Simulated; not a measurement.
# Mn4Sn4O12, PBE +U: a self-consistent calculation at fixed positions

Program: an electronic-structure code (development build), plane waves with its own PAW datasets. The cell matches entry 1004021 of the Crystallography Open Database, at 0.979 times its volume per atom.

## Input

Lengths are in Å, energies in eV and positions fractional. Keys for the starting density, mixing and convergence are left out.

```yaml
crystal:
  lattice:
    - [11.39881808, 0.0, 0.0]
    - [3.21587666, 4.70546785, 0.0]
    - [3.21587666, 1.69733167, 4.38867404]
  atoms:
    - { symbol: Mn, position: [0.18085, 0.3617, 0.3617] }
    - { symbol: Mn, position: [0.68085, 0.3617, 0.3617] }
    - { symbol: Mn, position: [0.31915, 0.6383, 0.6383] }
    - { symbol: Mn, position: [0.81915, 0.6383, 0.6383] }
    - { symbol: Sn, position: [0.0756, 0.1512, 0.1512] }
    - { symbol: Sn, position: [0.5756, 0.1512, 0.1512] }
    - { symbol: Sn, position: [0.4244, 0.8488, 0.8488] }
    - { symbol: Sn, position: [0.9244, 0.8488, 0.8488] }
    - { symbol: O, position: [0.2785, 0.96, 0.227] }
    - { symbol: O, position: [0.7785, 0.96, 0.227] }
    - { symbol: O, position: [0.1135, 0.557, 0.96] }
    - { symbol: O, position: [0.6135, 0.557, 0.96] }
    - { symbol: O, position: [0.48, 0.227, 0.557] }
    - { symbol: O, position: [0.98, 0.227, 0.557] }
    - { symbol: O, position: [0.2215, 0.04, 0.773] }
    - { symbol: O, position: [0.7215, 0.04, 0.773] }
    - { symbol: O, position: [0.3865, 0.443, 0.04] }
    - { symbol: O, position: [0.8865, 0.443, 0.04] }
    - { symbol: O, position: [0.02, 0.773, 0.443] }
    - { symbol: O, position: [0.52, 0.773, 0.443] }
kpoints:
  mp_grid: { grid: [2, 4, 4], shift: [0.0, 0.5, 0.5] }
magnetization:
  spin_polarized: true
scf:
  occupations: { method: fermi_dirac }
hamiltonian:
  pseudopotentials: { kind: paw }
  xc: pbe
  hubbard:
    projectors: all-electron-ortho-atomic
    sites: [{ species: Mn, l: d, u_eff: 1.64 }]
basis:
  ecutwfc: 420
```

## Result

- Free energy: -46499.8648 eV per cell, -2324.9932 eV per atom (its zero depends on the PAW datasets)
- Energy extrapolated to zero smearing: -46499.8644 eV per cell
- Valence electrons: 188
- k-points at the start of the run: 16 (the crystal's symmetry wasn't imposed)
- Spin: collinear
- Total spin moment of the cell: about 0.0 μB

Electrons near each atom are the smooth valence density's integral over a sphere (radii in Å: Mn 1.40, Sn 1.40, O 0.95). The spheres may overlap, only waves up to 11 Å⁻¹ are summed, and the values aren't ionic charges. The spin moments are the program's own, from other spheres that don't overlap.

| Atom | Electrons | Spin moment, μB |
|---|---|---|
| Mn 1 | 14.16 | 4.11 |
| Mn 2 | 14.16 | 4.11 |
| Mn 3 | 14.16 | -4.11 |
| Mn 4 | 14.16 | -4.11 |
| Sn 5 | 12.80 | 0.00 |
| Sn 6 | 12.80 | 0.00 |
| Sn 7 | 12.80 | 0.00 |
| Sn 8 | 12.80 | 0.00 |
| O 9 | 5.75 | -0.01 |
| O 10 | 5.75 | -0.01 |
| O 11 | 5.75 | -0.01 |
| O 12 | 5.75 | -0.01 |
| O 13 | 5.75 | -0.01 |
| O 14 | 5.75 | -0.01 |
| O 15 | 5.75 | 0.01 |
| O 16 | 5.75 | 0.01 |
| O 17 | 5.75 | 0.01 |
| O 18 | 5.75 | 0.01 |
| O 19 | 5.75 | 0.01 |
| O 20 | 5.75 | 0.01 |

Long-wave Fourier components of the smooth valence density, as its integral over the cell times exp(-iG·r), in electrons:

| h k l | d, Å | Re | Im |
|---|---|---|---|
| 2 1 1 | 4.801 | -0.36 | 0.00 |
| 0 1 0 | 4.389 | -3.86 | 0.00 |
| 2 0 0 | 4.389 | -3.86 | 0.00 |
| 0 0 1 | 4.389 | -3.86 | 0.00 |
| 0 1 1 | 3.881 | -28.4 | 0.00 |
| 2 0 1 | 3.881 | -28.4 | 0.00 |
| 2 1 0 | 3.881 | -28.4 | 0.00 |
| 2 2 1 | 2.837 | -55.4 | 0.00 |
| 4 1 1 | 2.837 | -55.4 | 0.00 |
| 2 1 2 | 2.837 | -55.4 | 0.00 |
| 2 -1 0 | 2.660 | 44.1 | 0.00 |
| 0 1 -1 | 2.660 | 44.1 | 0.00 |
| 2 0 -1 | 2.660 | 44.1 | 0.00 |
| 2 2 2 | 2.442 | 11.8 | 0.00 |

This state isn't known to be the ground state.
